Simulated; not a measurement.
# Hg2Y2, RPBE with spin-orbit coupling: a self-consistent calculation at fixed positions

Program: an electronic-structure code (development build), plane waves with its own PAW datasets. The cell is strained, with displaced atoms. It was generated, and needn't be a real material.

## Input

Lengths are in Å, energies in eV and positions fractional. Keys for the starting density, mixing and convergence are left out.

```yaml
crystal:
  lattice:
    - [3.585587, 0.184914, -3.808118]
    - [0.103494, 3.533618, -0.08142]
    - [3.514771, 0.022074, 3.737302]
  atoms:
    - { symbol: Hg, position: [0.949864, 0.943294, 0.029371] }
    - { symbol: Hg, position: [0.506176, 0.988195, 0.509204] }
    - { symbol: "Y", position: [0.060915, 0.629881, 0.485629] }
    - { symbol: "Y", position: [0.513772, 0.492391, 0.99292] }
kpoints:
  mp_grid: { grid: [4, 5, 4], shift: [0.5, 0.0, 0.5] }
magnetization:
  noncollinear: true
  spin_orbit: true
scf:
  occupations: { method: fermi_dirac }
hamiltonian:
  pseudopotentials: { kind: paw_fr }
  xc: rpbe
basis:
  ecutwfc: 420
```

## Result

- Free energy: -35450.3346 eV per cell, -8862.5836 eV per atom (its zero depends on the PAW datasets)
- Energy extrapolated to zero smearing: -35450.2776 eV per cell
- Valence electrons: 62
- k-points at the start of the run: 40
- Spin: spinor wavefunctions, with every site's spin moment under 0.01 μB

Electrons near each atom are the smooth valence density's integral over a sphere (radii in Å: Hg 1.40, Y 1.40). The spheres may overlap, only waves up to 11 Å⁻¹ are summed, and the values aren't ionic charges.

| Atom | Electrons |
|---|---|
| Hg 1 | 18.84 |
| Hg 2 | 18.80 |
| Y 3 | 9.03 |
| Y 4 | 8.92 |

Long-wave Fourier components of the smooth valence density, as its integral over the cell times exp(-iG·r), in electrons:

| h k l | d, Å | Re | Im |
|---|---|---|---|
| 1 0 0 | 5.210 | -1.38 | 3.53 |
| 0 0 1 | 5.121 | -0.26 | -2.51 |
| 1 0 -1 | 3.769 | 15.2 | 11.2 |
| 1 0 1 | 3.545 | 15.9 | 2.55 |
| 0 1 0 | 3.527 | 16.9 | 10.2 |
| 1 1 0 | 3.024 | 0.61 | 12.0 |
| 0 1 1 | 2.921 | -1.41 | -1.94 |
| 0 1 -1 | 2.888 | -3.55 | 0.68 |
| 1 -1 0 | 2.827 | 0.45 | -1.92 |
| 1 1 -1 | 2.633 | 23.8 | 4.79 |
| 2 0 0 | 2.605 | 27.1 | 1.79 |
| 1 1 1 | 2.576 | 26.5 | 0.96 |
| 0 0 2 | 2.560 | 29.0 | -3.97 |
| 1 -1 -1 | 2.521 | 28.9 | 1.60 |

This state isn't known to be the ground state.
